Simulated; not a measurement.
# TlBiS2, r2SCANh: a self-consistent calculation at fixed positions

Program: an electronic-structure code (development build), plane waves with its own PAW datasets. The cell matches entry 2209681 of the Crystallography Open Database, at 1.050 times its volume per atom.

## Input

Lengths are in Å, energies in eV and positions fractional. Keys for the starting density, mixing and convergence are left out.

```yaml
crystal:
  lattice:
    - [2.085616, 3.612388, 0.0]
    - [-2.085616, 3.612388, 0.0]
    - [0.0, -2.408259, 7.409926]
  atoms:
    - { symbol: Tl, position: [0.5, 0.5, 0.5] }
    - { symbol: Bi, position: [0.0, 0.0, 0.0] }
    - { symbol: S, position: [0.2624, 0.2624, 0.7872] }
    - { symbol: S, position: [0.7376, 0.7376, 0.2128] }
kpoints:
  mp_grid: { grid: [3, 3, 2], shift: [0, 0, 0] }
magnetization:
  spin_polarized: false
scf:
  occupations: { method: gaussian, width: 0.1537 }
hamiltonian:
  pseudopotentials: { kind: paw }
  xc: r2scanh
basis:
  ecutwfc: 500
```

## Result

The hybrid ran on the mesh above. Its free energy and density were then corrected to a 5×5×3 mesh, by adding the change that an r2SCAN run showed between the two meshes.

- Free energy: -25680.8727 eV per cell, -6420.2182 eV per atom (its zero depends on the PAW datasets)
- Valence electrons: 40
- k-points at the start of the run: 8
- Spin: not polarised

Electrons near each atom are the smooth valence density's integral over a sphere (radii in Å: Tl 1.40, Bi 1.40, S 1.32). The spheres may overlap, only waves up to 11 Å⁻¹ are summed, and the values aren't ionic charges.

| Atom | Electrons |
|---|---|
| Tl 1 | 11.15 |
| Bi 2 | 12.55 |
| S 3 | 5.23 |
| S 4 | 5.23 |

Long-wave Fourier components of the smooth valence density, as its integral over the cell times exp(-iG·r), in electrons:

| h k l | d, Å | Re | Im |
|---|---|---|---|
| 0 0 1 | 7.410 | 4.12 | 0.00 |
| 0 0 2 | 3.705 | 11.4 | 0.00 |
| 0 1 0 | 3.566 | 0.49 | 0.00 |
| 1 0 0 | 3.566 | 0.49 | 0.00 |
| 1 1 -1 | 3.566 | 0.49 | 0.00 |
| 0 1 -1 | 3.436 | 10.3 | 0.00 |
| 1 1 0 | 3.436 | 10.3 | 0.00 |
| 1 0 -1 | 3.436 | 10.3 | 0.00 |
| 0 1 1 | 3.029 | 20.0 | 0.00 |
| 1 0 1 | 3.029 | 20.0 | 0.00 |
| 1 1 -2 | 3.029 | 20.0 | 0.00 |
| 0 1 -2 | 2.804 | -0.93 | 0.00 |
| 1 0 -2 | 2.804 | -0.93 | 0.00 |
| 1 1 1 | 2.804 | -0.93 | 0.00 |

This state isn't known to be the ground state.
